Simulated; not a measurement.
# AlF2, revPBE: a self-consistent calculation at fixed positions

Program: an electronic-structure code (development build), plane waves with its own PAW datasets. The system is an isolated atom, molecule or cluster in a periodic box.

## Input

Lengths are in Å, energies in eV and positions fractional. Keys for the starting density, mixing and convergence are left out.

```yaml
crystal:
  lattice:
    - [11.410763, 0.0, 0.0]
    - [0.0, 10.370924, 0.0]
    - [0.0, 0.0, 13.377067]
  atoms:
    - { symbol: Al, position: [0.500786554, 0.503255768, 0.496652526] }
    - { symbol: F, position: [0.451236661, 0.503520135, 0.384909099] }
    - { symbol: F, position: [0.548763339, 0.496479865, 0.615090901] }
kpoints:
  mp_grid: { grid: [1, 1, 1], shift: [0.0, 0.0, 0.0] }
magnetization:
  spin_polarized: false
scf:
  occupations: { method: fermi_dirac }
  lower_state_search: "off"
hamiltonian:
  pseudopotentials: { kind: paw }
  xc: revpbe
total_charge: -1
basis:
  ecutwfc: 420
```

## Result

- Free energy: -2162.3262 eV per cell, -720.7754 eV per atom (its zero depends on the PAW datasets)
- Energy extrapolated to zero smearing: -2162.3247 eV per cell
- Valence electrons: 18
- k-points at the start of the run: 1
- Spin: not polarised

Electrons near each atom are the smooth valence density's integral over a sphere (radii in Å: Al 1.40, F 0.96). The spheres may overlap, only waves up to 11 Å⁻¹ are summed, and the values aren't ionic charges.

| Atom | Electrons |
|---|---|
| Al 1 | 3.97 |
| F 2 | 6.77 |
| F 3 | 6.73 |

Long-wave Fourier components of the smooth valence density, as its integral over the cell times exp(-iG·r), in electrons:

| h k l | d, Å | Re | Im |
|---|---|---|---|
| 0 0 1 | 13.377 | -13.7 | -0.05 |
| 1 0 0 | 11.411 | -16.4 | 0.04 |
| 0 1 0 | 10.371 | -16.9 | 0.07 |
| 1 0 1 | 8.681 | 9.70 | 0.01 |
| 1 0 -1 | 8.681 | 15.3 | -0.07 |
| 0 1 1 | 8.196 | 13.1 | -0.03 |
| 0 1 -1 | 8.196 | 12.7 | -0.10 |
| 1 1 0 | 7.675 | 15.7 | -0.09 |
| 1 -1 0 | 7.675 | 15.5 | 0.03 |
| 0 0 2 | 6.689 | 3.71 | 0.07 |
| 1 1 1 | 6.657 | -9.34 | 0.05 |
| 1 1 -1 | 6.657 | -14.5 | 0.11 |
| 1 -1 1 | 6.657 | -8.81 | -0.06 |
| 1 -1 -1 | 6.657 | -14.7 | 0.00 |

This state isn't known to be the ground state.
